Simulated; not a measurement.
# Pt5AsMg, a composed functional: a self-consistent calculation at fixed positions

Program: an electronic-structure code (development build), plane waves with its own PAW datasets. The cell is a known structure type with other elements put in, at an estimated volume. It was generated, and needn't be a real material.

## Input

Lengths are in Å, energies in eV and positions fractional. Keys for the starting density, mixing and convergence are left out.

```yaml
crystal:
  lattice:
    - [3.960818, 0.0, 0.0]
    - [0.0, 3.960818, 0.0]
    - [0.0, 0.0, 7.146057]
  atoms:
    - { symbol: Pt, position: [0.0, 0.5, 0.27938] }
    - { symbol: Pt, position: [0.5, 0.0, 0.27938] }
    - { symbol: Pt, position: [0.0, 0.5, 0.72062] }
    - { symbol: Pt, position: [0.5, 0.0, 0.72062] }
    - { symbol: Pt, position: [0.0, 0.0, 0.0] }
    - { symbol: As, position: [0.0, 0.0, 0.5] }
    - { symbol: Mg, position: [0.5, 0.5, 0.0] }
kpoints:
  mp_grid: { grid: [5, 5, 3], shift: [0.0, 0.0, 0.0] }
magnetization:
  spin_polarized: false
scf:
  occupations: { method: fermi_dirac }
  lower_state_search: "off"
hamiltonian:
  pseudopotentials: { kind: paw }
  xc: { exchange: r2scan, correlation: pbe }
basis:
  ecutwfc: 500
```

## Result

- Free energy: -69468.5333 eV per cell, -9924.0762 eV per atom (its zero depends on the PAW datasets)
- Energy extrapolated to zero smearing: -69468.4940 eV per cell
- Valence electrons: 115
- k-points at the start of the run: 12
- Spin: not polarised

Electrons near each atom are the smooth valence density's integral over a sphere (radii in Å: Pt 1.40, As 1.40, Mg 1.40). The spheres may overlap, only waves up to 11 Å⁻¹ are summed, and the values aren't ionic charges.

| Atom | Electrons |
|---|---|
| Pt 1 | 17.12 |
| Pt 2 | 17.12 |
| Pt 3 | 17.12 |
| Pt 4 | 17.12 |
| Pt 5 | 17.07 |
| As 6 | 14.62 |
| Mg 7 | 9.20 |

Long-wave Fourier components of the smooth valence density, as its integral over the cell times exp(-iG·r), in electrons:

| h k l | d, Å | Re | Im |
|---|---|---|---|
| 0 0 1 | 7.146 | -0.17 | 0.00 |
| 0 1 0 | 3.961 | 16.9 | 0.00 |
| 1 0 0 | 3.961 | 16.9 | 0.00 |
| 0 0 2 | 3.573 | -15.4 | 0.00 |
| 0 1 1 | 3.464 | -6.12 | 0.00 |
| 0 1 -1 | 3.464 | -6.12 | 0.00 |
| 1 0 1 | 3.464 | -6.12 | 0.00 |
| 1 0 -1 | 3.464 | -6.12 | 0.00 |
| 1 1 0 | 2.801 | -14.1 | 0.00 |
| 1 -1 0 | 2.801 | -14.1 | 0.00 |
| 0 1 2 | 2.653 | 12.1 | 0.00 |
| 0 1 -2 | 2.653 | 12.1 | 0.00 |
| 1 0 2 | 2.653 | 12.1 | 0.00 |
| 1 0 -2 | 2.653 | 12.1 | 0.00 |

This state isn't known to be the ground state.
